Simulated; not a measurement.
# NdB6, PBE: a self-consistent calculation at fixed positions

Program: an electronic-structure code (development build), plane waves with its own PAW datasets. The cell is strained, with displaced atoms. It was generated, and needn't be a real material.

## Input

Lengths are in Å, energies in eV and positions fractional. Keys for the starting density, mixing and convergence are left out.

```yaml
crystal:
  lattice:
    - [4.074333, 0.002395, 0.001755]
    - [0.002395, 4.098174, 0.029121]
    - [0.001755, 0.029121, 4.099312]
  atoms:
    - { symbol: Nd, position: [0.018378, 0.998674, 0.990547] }
    - { symbol: B, position: [0.201846, 0.486323, 0.505653] }
    - { symbol: B, position: [0.551351, 0.199325, 0.510644] }
    - { symbol: B, position: [0.766271, 0.492602, 0.470525] }
    - { symbol: B, position: [0.513069, 0.780791, 0.46781] }
    - { symbol: B, position: [0.535415, 0.461775, 0.262389] }
    - { symbol: B, position: [0.466037, 0.524688, 0.753591] }
kpoints:
  mp_grid: { grid: [5, 5, 5], shift: [0.5, 0.0, 0.0] }
magnetization:
  spin_polarized: true
scf:
  occupations: { method: fermi_dirac }
hamiltonian:
  pseudopotentials: { kind: paw }
  xc: pbe
basis:
  ecutwfc: 420
```

## Result

- Free energy: -8263.8303 eV per cell, -1180.5472 eV per atom (its zero depends on the PAW datasets)
- Energy extrapolated to zero smearing: -8263.7608 eV per cell
- Valence electrons: 32
- k-points at the start of the run: 63
- Spin: collinear
- Total spin moment of the cell: about 3.5 μB

Electrons near each atom are the smooth valence density's integral over a sphere (radii in Å: Nd 1.40, B 1.15). The spheres may overlap, only waves up to 11 Å⁻¹ are summed, and the values aren't ionic charges. The spin moments are the program's own, from other spheres that don't overlap.

| Atom | Electrons | Spin moment, μB |
|---|---|---|
| Nd 1 | 11.55 | 3.33 |
| B 2 | 3.74 | 0.00 |
| B 3 | 4.04 | 0.00 |
| B 4 | 4.58 | 0.00 |
| B 5 | 4.02 | 0.00 |
| B 6 | 4.48 | 0.00 |
| B 7 | 3.88 | -0.01 |

Long-wave Fourier components of the smooth valence density, as the integral over the cell of the density times exp(-iG·r), in electrons:

| h k l | d, Å | Re | Im |
|---|---|---|---|
| 0 0 1 | 4.099 | 0.79 | -0.06 |
| 0 1 0 | 4.098 | 1.88 | -0.32 |
| 1 0 0 | 4.074 | 1.74 | -0.08 |
| 0 1 1 | 2.919 | 8.38 | 0.83 |
| 1 1 0 | 2.891 | 8.11 | -0.68 |
| 1 0 1 | 2.891 | 9.41 | -0.84 |
| 1 0 -1 | 2.888 | 7.51 | -2.03 |
| 1 -1 0 | 2.888 | 7.31 | -0.72 |
| 0 1 -1 | 2.878 | 8.61 | -0.33 |
| 1 1 1 | 2.374 | 4.63 | -0.16 |
| 1 -1 -1 | 2.371 | 6.36 | -0.90 |
| 1 1 -1 | 2.351 | 5.54 | -0.68 |
| 1 -1 1 | 2.350 | 4.63 | -0.34 |
| 0 0 2 | 2.050 | 4.52 | 0.97 |

This state isn't known to be the ground state. An open f shell has many self-consistent states, and a run often ends in a higher one.
